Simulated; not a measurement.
# N8Si6, r2SCAN: a self-consistent calculation at fixed positions

Program: an electronic-structure code (development build), plane waves with its own PAW datasets. The cell is strained, with displaced atoms. It was generated, and needn't be a real material.

## Input

Lengths are in Å, energies in eV and positions fractional. Keys for the starting density, mixing and convergence are left out.

```yaml
crystal:
  lattice:
    - [7.439135, -0.027488, -0.012986]
    - [-3.743373, 6.472916, 0.002898]
    - [-0.004967, -0.001588, 2.839549]
  atoms:
    - { symbol: "N", position: [0.327556, 0.678976, 0.234828] }
    - { symbol: "N", position: [0.65672, 0.321708, 0.732701] }
    - { symbol: "N", position: [0.337783, 0.040359, 0.285273] }
    - { symbol: "N", position: [0.279916, 0.321131, 0.726438] }
    - { symbol: "N", position: [0.967635, 0.308061, 0.241435] }
    - { symbol: "N", position: [0.678849, 0.986563, 0.773348] }
    - { symbol: "N", position: [0.714637, 0.655999, 0.252918] }
    - { symbol: "N", position: [0.0604, 0.724672, 0.77118] }
    - { symbol: Si, position: [0.18355, 0.744365, 0.223457] }
    - { symbol: Si, position: [0.408619, 0.21221, 0.722331] }
    - { symbol: Si, position: [0.20973, 0.417544, 0.247659] }
    - { symbol: Si, position: [0.80305, 0.204981, 0.736107] }
    - { symbol: Si, position: [0.567098, 0.819988, 0.245849] }
    - { symbol: Si, position: [0.747827, 0.568108, 0.820317] }
kpoints:
  mp_grid: { grid: [3, 3, 6], shift: [0.0, 0.5, 0.5] }
magnetization:
  spin_polarized: false
scf:
  occupations: { method: fermi_dirac, width: 0.0849 }
  lower_state_search: "off"
hamiltonian:
  pseudopotentials: { kind: paw }
  xc: r2scan
basis:
  ecutwfc: 500
```

## Result

- Free energy: -6918.2721 eV per cell, -494.1623 eV per atom (its zero depends on the PAW datasets)
- Energy extrapolated to zero smearing: -6918.2721 eV per cell
- Valence electrons: 64
- k-points at the start of the run: 27
- Spin: not polarised

Electrons near each atom are the smooth valence density's integral over a sphere (radii in Å: N 1.02, Si 1.40). The spheres may overlap, only waves up to 11 Å⁻¹ are summed, and the values aren't ionic charges.

| Atom | Electrons |
|---|---|
| N 1 | 5.91 |
| N 2 | 5.63 |
| N 3 | 5.22 |
| N 4 | 5.48 |
| N 5 | 5.50 |
| N 6 | 5.60 |
| N 7 | 5.41 |
| N 8 | 5.38 |
| Si 9 | 7.33 |
| Si 10 | 6.65 |
| Si 11 | 6.21 |
| Si 12 | 6.74 |
| Si 13 | 5.49 |
| Si 14 | 6.31 |

Long-wave Fourier components of the smooth valence density, as its integral over the cell times exp(-iG·r), in electrons:

| h k l | d, Å | Re | Im |
|---|---|---|---|
| 1 -1 0 | 6.467 | -6.41 | -0.37 |
| 0 1 0 | 6.459 | -4.26 | -1.22 |
| 1 0 0 | 6.426 | -4.36 | -1.14 |
| 1 -2 0 | 3.739 | -5.79 | 1.57 |
| 2 -1 0 | 3.720 | -3.78 | 1.84 |
| 1 1 0 | 3.715 | -3.66 | 0.86 |
| 2 -2 0 | 3.234 | -8.67 | -2.74 |
| 0 2 0 | 3.229 | -10.3 | -0.71 |
| 2 0 0 | 3.213 | -10.8 | -1.83 |
| 0 0 1 | 2.840 | 0.17 | -0.09 |
| 1 -1 -1 | 2.602 | -5.28 | 0.59 |
| 1 0 -1 | 2.601 | 5.69 | 1.26 |
| 0 1 -1 | 2.600 | -6.29 | 0.51 |
| 0 1 1 | 2.598 | 5.51 | 3.30 |

This state isn't known to be the ground state.
